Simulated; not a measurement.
# PtBi2BrO4, PBE with spin-orbit coupling: a self-consistent calculation at fixed positions

Program: an electronic-structure code (development build), plane waves with its own PAW datasets. The cell is a crystal's, with a point defect. It was generated, and needn't be a real material.

## Input

Lengths are in Å, energies in eV and positions fractional. Keys for the starting density, mixing and convergence are left out.

```yaml
crystal:
  lattice:
    - [3.896213, 0.018353, 0.089243]
    - [0.018353, 3.771726, 0.005069]
    - [0.211653, 0.012021, 9.047124]
  atoms:
    - { symbol: Pt, position: [0.956091, 0.938727, 0.998797] }
    - { symbol: Bi, position: [0.569867, 0.547866, 0.733898] }
    - { symbol: Bi, position: [0.497777, 0.506438, 0.247524] }
    - { symbol: Br, position: [0.982646, 0.980662, 0.507922] }
    - { symbol: O, position: [0.541409, 0.97239, 0.867922] }
    - { symbol: O, position: [0.963986, 0.492172, 0.836535] }
    - { symbol: O, position: [0.535713, 0.943091, 0.125832] }
    - { symbol: O, position: [0.017526, 0.461207, 0.158447] }
kpoints:
  mp_grid: { grid: [5, 5, 2], shift: [0.0, 0.0, 0.0] }
magnetization:
  noncollinear: true
  spin_orbit: true
scf:
  occupations: { method: fermi_dirac }
hamiltonian:
  pseudopotentials: { kind: paw_fr }
  xc: pbe
total_charge: -2
basis:
  ecutwfc: 420
```

## Result

- Free energy: -42456.9330 eV per cell, -5307.1166 eV per atom (its zero depends on the PAW datasets)
- Energy extrapolated to zero smearing: -42456.8868 eV per cell
- Valence electrons: 81
- k-points at the start of the run: 26
- Spin: spinor wavefunctions, with every site's spin moment under 0.01 μB

Electrons near each atom are the smooth valence density's integral over a sphere (radii in Å: Pt 1.40, Bi 1.40, Br 1.40, O 0.95). The spheres may overlap, only waves up to 11 Å⁻¹ are summed, and the values aren't ionic charges.

| Atom | Electrons |
|---|---|
| Pt 1 | 17.21 |
| Bi 2 | 13.51 |
| Bi 3 | 13.30 |
| Br 4 | 6.24 |
| O 5 | 5.76 |
| O 6 | 5.84 |
| O 7 | 5.81 |
| O 8 | 5.74 |

Long-wave Fourier components of the smooth valence density, as its integral over the cell times exp(-iG·r), in electrons:

| h k l | d, Å | Re | Im |
|---|---|---|---|
| 0 0 1 | 9.040 | 23.6 | 0.64 |
| 0 0 2 | 4.520 | -7.76 | -2.93 |
| 1 0 0 | 3.893 | -1.76 | 11.0 |
| 0 1 0 | 3.772 | -3.23 | 9.64 |
| 1 0 1 | 3.637 | 2.13 | 5.61 |
| 1 0 -1 | 3.517 | 13.2 | 3.33 |
| 0 1 1 | 3.484 | 7.34 | 5.66 |
| 0 1 -1 | 3.478 | 12.4 | 4.03 |
| 1 0 2 | 3.020 | 24.2 | 1.19 |
| 0 0 3 | 3.013 | -5.52 | 0.23 |
| 0 1 2 | 2.899 | 31.0 | 4.07 |
| 0 1 -2 | 2.893 | 30.0 | 0.52 |
| 1 0 -2 | 2.885 | 24.6 | -1.56 |
| 1 1 0 | 2.722 | 5.92 | -0.24 |

This state isn't known to be the ground state.
